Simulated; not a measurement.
# Cl4Bi2Ag2S2, BLYP: a self-consistent calculation at fixed positions

Program: an electronic-structure code (development build), plane waves with its own PAW datasets. The cell is strained, with displaced atoms. It was generated, and needn't be a real material.

## Input

Lengths are in Å, energies in eV and positions fractional. Keys for the starting density, mixing and convergence are left out.

```yaml
crystal:
  lattice:
    - [4.10847, 0.084044, -0.05992]
    - [1.909131, -6.920946, -0.076641]
    - [0.133149, -0.060081, -8.75088]
  atoms:
    - { symbol: Cl, position: [0.310159, 0.34866, 0.454253] }
    - { symbol: Cl, position: [0.665327, 0.665598, 0.932245] }
    - { symbol: Cl, position: [0.658828, 0.704709, 0.567476] }
    - { symbol: Cl, position: [0.237718, 0.368589, 0.093826] }
    - { symbol: Bi, position: [0.232455, 0.425369, 0.766989] }
    - { symbol: Bi, position: [0.734485, 0.546303, 0.249886] }
    - { symbol: Ag, position: [0.063464, 0.934014, 0.522903] }
    - { symbol: Ag, position: [0.964363, 0.002637, 0.998048] }
    - { symbol: S, position: [0.914636, 0.178944, 0.744872] }
    - { symbol: S, position: [0.071501, 0.87579, 0.249426] }
kpoints:
  mp_grid: { grid: [5, 3, 2], shift: [0.0, 0.5, 0.5] }
magnetization:
  spin_polarized: false
scf:
  occupations: { method: gaussian, width: 0.0187 }
  lower_state_search: "off"
hamiltonian:
  pseudopotentials: { kind: paw }
  xc: blyp
basis:
  ecutwfc: 420
```

## Result

- Free energy: -46218.4407 eV per cell, -4621.8441 eV per atom (its zero depends on the PAW datasets)
- Energy extrapolated to zero smearing: -46218.4407 eV per cell
- Valence electrons: 108
- k-points at the start of the run: 15
- Spin: not polarised

Electrons near each atom are the smooth valence density's integral over a sphere (radii in Å: Cl 1.28, Bi 1.40, Ag 1.40, S 1.32). The spheres may overlap, only waves up to 11 Å⁻¹ are summed, and the values aren't ionic charges.

| Atom | Electrons |
|---|---|
| Cl 1 | 6.19 |
| Cl 2 | 6.20 |
| Cl 3 | 6.22 |
| Cl 4 | 6.27 |
| Bi 5 | 12.62 |
| Bi 6 | 12.53 |
| Ag 7 | 18.00 |
| Ag 8 | 18.00 |
| S 9 | 5.37 |
| S 10 | 5.28 |

Long-wave Fourier components of the smooth valence density, as its integral over the cell times exp(-iG·r), in electrons:

| h k l | d, Å | Re | Im |
|---|---|---|---|
| 0 0 1 | 8.747 | 0.61 | 2.57 |
| 0 1 0 | 6.958 | 2.98 | 5.37 |
| 0 1 1 | 5.484 | 6.59 | -3.75 |
| 0 1 -1 | 5.407 | -8.15 | -9.78 |
| 0 0 2 | 4.374 | 14.2 | -3.95 |
| 1 0 0 | 3.982 | 28.5 | -3.22 |
| 1 1 0 | 3.893 | 16.9 | 0.16 |
| 0 1 2 | 3.727 | 36.2 | 3.86 |
| 0 1 -2 | 3.679 | 32.7 | 13.1 |
| 1 0 1 | 3.659 | 12.1 | 10.2 |
| 1 1 1 | 3.601 | -8.87 | 0.93 |
| 1 0 -1 | 3.590 | -6.21 | 5.68 |
| 1 1 -1 | 3.514 | 7.43 | 2.62 |
| 0 2 0 | 3.479 | 26.7 | 15.0 |

This state isn't known to be the ground state.
